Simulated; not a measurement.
# Mo, HSE06: a self-consistent calculation at fixed positions

Program: an electronic-structure code (development build), plane waves with its own PAW datasets. The system is an isolated atom, molecule or cluster in a periodic box.

## Input

Lengths are in Å, energies in eV and positions fractional. Keys for the starting density, mixing and convergence are left out.

```yaml
crystal:
  lattice:
    - [10.997567, 0.0, 0.0]
    - [0.0, 10.997567, 0.0]
    - [0.0, 0.0, 10.997567]
  atoms:
    - { symbol: Mo, position: [0.5, 0.5, 0.5], spin: 6.0 }
kpoints:
  mp_grid: { grid: [1, 1, 1], shift: [0, 0, 0] }
magnetization:
  spin_polarized: true
scf:
  occupations: { method: fermi_dirac }
hamiltonian:
  pseudopotentials: { kind: paw }
  xc: hse06
basis:
  ecutwfc: 420
```

## Result

- Free energy: -4952.6533 eV per cell, -4952.6533 eV per atom (its zero depends on the PAW datasets)
- Valence electrons: 14
- k-points at the start of the run: 1
- Spin: collinear
- Total spin moment of the cell: about 6.0 μB

Electrons near each atom are the smooth valence density's integral over a sphere (radii in Å: Mo 1.40). The spheres may overlap, only waves up to 11 Å⁻¹ are summed, and the values aren't ionic charges. The spin moments are the program's own, from other spheres that don't overlap.

| Atom | Electrons | Spin moment, μB |
|---|---|---|
| Mo 1 | 12.26 | 6.00 |

Long-wave Fourier components of the smooth valence density, as its integral over the cell times exp(-iG·r), in electrons:

| h k l | d, Å | Re | Im |
|---|---|---|---|
| 0 0 1 | 10.998 | -13.3 | 0.00 |
| 0 1 0 | 10.998 | -13.3 | 0.00 |
| 1 0 0 | 10.998 | -13.3 | 0.00 |
| 0 1 1 | 7.777 | 12.6 | 0.00 |
| 0 1 -1 | 7.777 | 12.6 | 0.00 |
| 1 0 1 | 7.777 | 12.6 | 0.00 |
| 1 0 -1 | 7.777 | 12.6 | 0.00 |
| 1 1 0 | 7.777 | 12.6 | 0.00 |
| 1 -1 0 | 7.777 | 12.6 | 0.00 |
| 1 1 1 | 6.349 | -12.0 | 0.00 |
| 1 1 -1 | 6.349 | -12.0 | 0.00 |
| 1 -1 1 | 6.349 | -12.0 | 0.00 |
| 1 -1 -1 | 6.349 | -12.0 | 0.00 |
| 0 0 2 | 5.499 | 11.5 | 0.00 |

This state isn't known to be the ground state.
